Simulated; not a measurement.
# Os2Cs2As2, r2SCAN: a self-consistent calculation at fixed positions

Program: an electronic-structure code (development build), plane waves with its own PAW datasets. The cell is a known structure type with other elements put in, then strained and with its atoms displaced. It was generated, and needn't be a real material.

## Input

Lengths are in Å, energies in eV and positions fractional. Keys for the starting density, mixing and convergence are left out.

```yaml
crystal:
  lattice:
    - [5.078394, -0.001507, 0.007645]
    - [-0.001507, 5.077357, -0.001456]
    - [0.01234, -0.00235, 8.185527]
  atoms:
    - { symbol: Os, position: [0.037453, 0.99014, 0.031272] }
    - { symbol: Os, position: [0.530577, 0.555621, 0.025279] }
    - { symbol: Cs, position: [0.499792, 0.987717, 0.651955] }
    - { symbol: Cs, position: [0.981787, 0.46366, 0.379816] }
    - { symbol: As, position: [0.514729, 0.021974, 0.212266] }
    - { symbol: As, position: [0.043334, 0.482699, 0.779652] }
kpoints:
  mp_grid: { grid: [4, 4, 3], shift: [0.5, 0.0, 0.0] }
magnetization:
  spin_polarized: false
scf:
  occupations: { method: fermi_dirac }
  lower_state_search: "off"
hamiltonian:
  pseudopotentials: { kind: paw }
  xc: r2scan
basis:
  ecutwfc: 500
```

## Result

- Free energy: -43888.4394 eV per cell, -7314.7399 eV per atom (its zero depends on the PAW datasets)
- Energy extrapolated to zero smearing: -43888.3535 eV per cell
- Valence electrons: 80
- k-points at the start of the run: 24
- Spin: not polarised

Electrons near each atom are the smooth valence density's integral over a sphere (radii in Å: Os 1.40, Cs 1.40, As 1.40). The spheres may overlap, only waves up to 11 Å⁻¹ are summed, and the values aren't ionic charges.

| Atom | Electrons |
|---|---|
| Os 1 | 14.19 |
| Os 2 | 14.19 |
| Cs 3 | 6.69 |
| Cs 4 | 6.70 |
| As 5 | 13.77 |
| As 6 | 13.68 |

Long-wave Fourier components of the smooth valence density, as its integral over the cell times exp(-iG·r), in electrons:

| h k l | d, Å | Re | Im |
|---|---|---|---|
| 0 0 1 | 8.185 | 25.3 | -4.07 |
| 1 0 0 | 5.078 | -0.54 | -2.17 |
| 0 1 0 | 5.077 | 0.80 | 1.24 |
| 1 0 1 | 4.321 | 2.96 | 14.0 |
| 0 1 -1 | 4.316 | 2.50 | 21.4 |
| 0 1 1 | 4.314 | 1.21 | -11.8 |
| 1 0 -1 | 4.309 | -6.09 | -16.5 |
| 0 0 2 | 4.093 | -1.47 | -8.90 |
| 1 -1 0 | 3.592 | -8.98 | 2.98 |
| 1 1 0 | 3.590 | -10.2 | -4.63 |
| 1 -1 1 | 3.292 | 14.7 | -4.39 |
| 1 1 1 | 3.289 | 17.0 | -8.91 |
| 1 -1 -1 | 3.286 | 23.9 | 2.10 |
| 1 1 -1 | 3.285 | 19.1 | -0.71 |

This state isn't known to be the ground state.
